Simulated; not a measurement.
# Be2, PBE with spin-orbit coupling: a self-consistent calculation at fixed positions

Program: an electronic-structure code (development build), plane waves with its own PAW datasets. The cell matches entry 9012028 of the Crystallography Open Database, at 0.972 times its volume per atom.

## Input

Lengths are in Å, energies in eV and positions fractional. Keys for the starting density, mixing and convergence are left out.

```yaml
crystal:
  lattice:
    - [2.30280139, 0.0, 0.0]
    - [-1.15140069, 1.99428206, 0.0]
    - [0.0, 0.0, 3.58826555]
  atoms:
    - { symbol: Be, position: [0.33333, 0.66667, 0.25] }
    - { symbol: Be, position: [0.66666, 0.33333, 0.75] }
kpoints:
  mp_grid: { grid: [9, 9, 5], shift: [0.0, 0.0, 0.0] }
magnetization:
  noncollinear: true
  spin_orbit: true
scf:
  occupations: { method: fermi_dirac, width: 0.0106 }
hamiltonian:
  pseudopotentials: { kind: paw_fr }
  xc: pbe
basis:
  ecutwfc: 420
```

## Result

- Free energy: -185.5295 eV per cell, -92.7648 eV per atom (its zero depends on the PAW datasets)
- Energy extrapolated to zero smearing: -185.5294 eV per cell
- Valence electrons: 4
- k-points at the start of the run: 36
- Spin: spinor wavefunctions, with every site's spin moment under 0.01 μB

Electrons near each atom are the smooth valence density's integral over a sphere (radii in Å: Be 1.31). The spheres may overlap, only waves up to 11 Å⁻¹ are summed, and the values aren't ionic charges.

| Atom | Electrons |
|---|---|
| Be 1 | 2.30 |
| Be 2 | 2.30 |

Long-wave Fourier components of the smooth valence density, as its integral over the cell times exp(-iG·r), in electrons:

| h k l | d, Å | Re | Im |
|---|---|---|---|
| 1 -1 0 | 1.994 | -0.09 | 0.00 |
| 0 1 0 | 1.994 | -0.09 | 0.00 |
| 1 0 0 | 1.994 | -0.09 | 0.00 |
| 0 0 2 | 1.794 | 0.07 | 0.00 |
| 0 1 1 | 1.743 | -0.09 | 0.00 |
| 0 1 -1 | 1.743 | 0.09 | 0.00 |
| 1 0 1 | 1.743 | 0.09 | 0.00 |
| 1 0 -1 | 1.743 | -0.09 | 0.00 |
| 1 -1 1 | 1.743 | -0.09 | 0.00 |
| 1 -1 -1 | 1.743 | 0.09 | 0.00 |
| 0 1 2 | 1.334 | -0.04 | 0.00 |
| 0 1 -2 | 1.334 | -0.04 | 0.00 |
| 1 0 2 | 1.334 | -0.04 | 0.00 |
| 1 0 -2 | 1.334 | -0.04 | 0.00 |

This state isn't known to be the ground state.
